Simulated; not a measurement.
# K2Sb2Mn2, PBE: a self-consistent calculation at fixed positions

Program: an electronic-structure code (development build), plane waves with its own PAW datasets. The cell matches entry 1521901 of the Crystallography Open Database, at 0.990 times its volume per atom.

## Input

Lengths are in Å, energies in eV and positions fractional. Keys for the starting density, mixing and convergence are left out.

```yaml
crystal:
  lattice:
    - [4.613387, 0.0, 0.0]
    - [0.0, 4.613387, 0.0]
    - [0.0, 0.0, 8.093609]
  atoms:
    - { symbol: K, position: [0.0, 0.5, 0.656] }
    - { symbol: K, position: [0.5, 0.0, 0.344] }
    - { symbol: Sb, position: [0.0, 0.5, 0.196] }
    - { symbol: Sb, position: [0.5, 0.0, 0.804] }
    - { symbol: Mn, position: [0.0, 0.0, 0.0] }
    - { symbol: Mn, position: [0.5, 0.5, 0.0] }
kpoints:
  mp_grid: { grid: [4, 4, 3], shift: [0.0, 0.0, 0.0] }
magnetization:
  spin_polarized: false
scf:
  occupations: { method: fermi_dirac }
  lower_state_search: "off"
hamiltonian:
  pseudopotentials: { kind: paw }
  xc: pbe
basis:
  ecutwfc: 420
```

## Result

- Free energy: -23840.5381 eV per cell, -3973.4230 eV per atom (its zero depends on the PAW datasets)
- Energy extrapolated to zero smearing: -23840.3463 eV per cell
- Valence electrons: 78
- k-points at the start of the run: 12
- Spin: not polarised

Electrons near each atom are the smooth valence density's integral over a sphere (radii in Å: K 1.40, Sb 1.40, Mn 1.40). The spheres may overlap, only waves up to 11 Å⁻¹ are summed, and the values aren't ionic charges.

| Atom | Electrons |
|---|---|
| K 1 | 7.86 |
| K 2 | 7.86 |
| Sb 3 | 13.15 |
| Sb 4 | 13.15 |
| Mn 5 | 14.12 |
| Mn 6 | 14.12 |

Long-wave Fourier components of the smooth valence density, as its integral over the cell times exp(-iG·r), in electrons:

| h k l | d, Å | Re | Im |
|---|---|---|---|
| 0 0 1 | 8.094 | 28.7 | 0.00 |
| 0 0 2 | 4.047 | 2.07 | 0.00 |
| 0 1 1 | 4.008 | 0.00 | 10.2 |
| 0 1 -1 | 4.008 | 0.00 | -10.2 |
| 1 0 1 | 4.008 | 0.00 | -10.2 |
| 1 0 -1 | 4.008 | 0.00 | 10.2 |
| 1 1 0 | 3.262 | -8.10 | 0.00 |
| 1 -1 0 | 3.262 | -8.10 | 0.00 |
| 0 1 2 | 3.042 | 0.00 | 20.6 |
| 0 1 -2 | 3.042 | 0.00 | -20.6 |
| 1 0 2 | 3.042 | 0.00 | -20.6 |
| 1 0 -2 | 3.042 | 0.00 | 20.6 |
| 1 1 1 | 3.026 | 20.7 | 0.00 |
| 1 1 -1 | 3.026 | 20.7 | 0.00 |

This state isn't known to be the ground state.
